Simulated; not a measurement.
# YCl6LiTl2, PBE: a self-consistent calculation at fixed positions

Program: an electronic-structure code (development build), plane waves with its own PAW datasets. The cell is a known structure type with other elements put in, at an estimated volume. It was generated, and needn't be a real material.

## Input

Lengths are in Å, energies in eV and positions fractional. Keys for the starting density, mixing and convergence are left out.

```yaml
crystal:
  lattice:
    - [0.0, 4.955769, 4.955769]
    - [4.955769, 0.0, 4.955769]
    - [4.955769, 4.955769, 0.0]
  atoms:
    - { symbol: "Y", position: [0.0, 0.0, 0.0] }
    - { symbol: Cl, position: [0.74954, 0.25046, 0.25046] }
    - { symbol: Cl, position: [0.25046, 0.74954, 0.25046] }
    - { symbol: Cl, position: [0.25046, 0.74954, 0.74954] }
    - { symbol: Cl, position: [0.74954, 0.25046, 0.74954] }
    - { symbol: Cl, position: [0.25046, 0.25046, 0.74954] }
    - { symbol: Cl, position: [0.74954, 0.74954, 0.25046] }
    - { symbol: Li, position: [0.5, 0.5, 0.5] }
    - { symbol: Tl, position: [0.25, 0.25, 0.25] }
    - { symbol: Tl, position: [0.75, 0.75, 0.75] }
kpoints:
  mp_grid: { grid: [3, 3, 3], shift: [0.0, 0.0, 0.0] }
magnetization:
  spin_polarized: false
scf:
  occupations: { method: fermi_dirac, width: 0.0394 }
  lower_state_search: "off"
hamiltonian:
  pseudopotentials: { kind: paw }
  xc: pbe
basis:
  ecutwfc: 420
```

## Result

- Free energy: -33434.9643 eV per cell, -3343.4964 eV per atom (its zero depends on the PAW datasets)
- Energy extrapolated to zero smearing: -33434.9643 eV per cell
- Valence electrons: 82
- k-points at the start of the run: 4
- Spin: not polarised

Electrons near each atom are the smooth valence density's integral over a sphere (radii in Å: Y 1.40, Cl 1.28, Li 1.40, Tl 1.40). The spheres may overlap, only waves up to 11 Å⁻¹ are summed, and the values aren't ionic charges.

| Atom | Electrons |
|---|---|
| Y 1 | 9.17 |
| Cl 2 | 6.29 |
| Cl 3 | 6.29 |
| Cl 4 | 6.29 |
| Cl 5 | 6.29 |
| Cl 6 | 6.29 |
| Cl 7 | 6.29 |
| Li 8 | 2.83 |
| Tl 9 | 11.08 |
| Tl 10 | 11.08 |

Long-wave Fourier components of the smooth valence density, as its integral over the cell times exp(-iG·r), in electrons:

| h k l | d, Å | Re | Im |
|---|---|---|---|
| 0 0 1 | 5.722 | 5.99 | 0.00 |
| 0 1 0 | 5.722 | 5.99 | 0.00 |
| 1 0 0 | 5.722 | 5.99 | 0.00 |
| 1 1 1 | 5.722 | 5.99 | 0.00 |
| 0 1 1 | 4.956 | 1.40 | 0.00 |
| 1 0 1 | 4.956 | 1.40 | 0.00 |
| 1 1 0 | 4.956 | 1.40 | 0.00 |
| 1 2 1 | 3.504 | 15.5 | 0.00 |
| 2 1 1 | 3.504 | 15.5 | 0.00 |
| 0 1 -1 | 3.504 | 15.5 | 0.00 |
| 1 0 -1 | 3.504 | 15.5 | 0.00 |
| 1 1 2 | 3.504 | 15.5 | 0.00 |
| 1 -1 0 | 3.504 | 15.5 | 0.00 |
| 0 1 2 | 2.988 | 3.43 | 0.00 |

This state isn't known to be the ground state.
